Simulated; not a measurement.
# LiBiCl6, PBE: a self-consistent calculation at fixed positions

Program: an electronic-structure code (development build), plane waves with its own PAW datasets. The cell is a known structure type with other elements put in, at an estimated volume. It was generated, and needn't be a real material.

## Input

Lengths are in Å, energies in eV and positions fractional. Keys for the starting density, mixing and convergence are left out.

```yaml
crystal:
  lattice:
    - [6.350267, 0.0, 0.0]
    - [-3.175134, 5.499496, 0.0]
    - [0.0, -3.666326, 5.715767]
  atoms:
    - { symbol: Li, position: [0.5, 0.0, 0.5] }
    - { symbol: Bi, position: [0.0, 0.0, 0.0] }
    - { symbol: Cl, position: [0.399, 0.214, 0.24] }
    - { symbol: Cl, position: [0.026, 0.425, 0.24] }
    - { symbol: Cl, position: [0.815, 0.841, 0.24] }
    - { symbol: Cl, position: [0.601, 0.786, 0.76] }
    - { symbol: Cl, position: [0.974, 0.575, 0.76] }
    - { symbol: Cl, position: [0.185, 0.159, 0.76] }
kpoints:
  mp_grid: { grid: [4, 4, 3], shift: [0.0, 0.0, 0.5] }
magnetization:
  spin_polarized: false
scf:
  occupations: { method: fermi_dirac }
  lower_state_search: "off"
hamiltonian:
  pseudopotentials: { kind: paw }
  xc: pbe
basis:
  ecutwfc: 420
```

## Result

- Free energy: -19082.5559 eV per cell, -2385.3195 eV per atom (its zero depends on the PAW datasets)
- Energy extrapolated to zero smearing: -19082.5559 eV per cell
- Valence electrons: 60
- k-points at the start of the run: 26
- Spin: not polarised

Electrons near each atom are the smooth valence density's integral over a sphere (radii in Å: Li 1.40, Bi 1.40, Cl 1.28). The spheres may overlap, only waves up to 11 Å⁻¹ are summed, and the values aren't ionic charges.

| Atom | Electrons |
|---|---|
| Li 1 | 2.20 |
| Bi 2 | 13.29 |
| Cl 3 | 6.29 |
| Cl 4 | 6.29 |
| Cl 5 | 6.29 |
| Cl 6 | 6.29 |
| Cl 7 | 6.29 |
| Cl 8 | 6.29 |

Long-wave Fourier components of the smooth valence density, as its integral over the cell times exp(-iG·r), in electrons:

| h k l | d, Å | Re | Im |
|---|---|---|---|
| 0 0 1 | 5.716 | 12.0 | 0.00 |
| 0 1 -1 | 5.237 | 15.8 | 0.00 |
| 1 0 0 | 5.237 | 15.8 | 0.00 |
| 1 -1 0 | 5.237 | 15.8 | 0.00 |
| 0 1 0 | 4.629 | 11.6 | 0.00 |
| 1 0 -1 | 4.629 | 11.6 | 0.00 |
| 1 -1 1 | 4.629 | 11.6 | 0.00 |
| 0 1 -2 | 3.381 | 12.0 | 0.00 |
| 1 0 1 | 3.381 | 12.0 | 0.00 |
| 1 -1 -1 | 3.381 | 12.0 | 0.00 |
| 1 1 -1 | 3.175 | 0.03 | 0.00 |
| 1 -2 1 | 3.175 | 0.03 | 0.00 |
| 2 -1 0 | 3.175 | 0.03 | 0.00 |
| 0 1 1 | 2.910 | 1.62 | 0.00 |

This state isn't known to be the ground state.
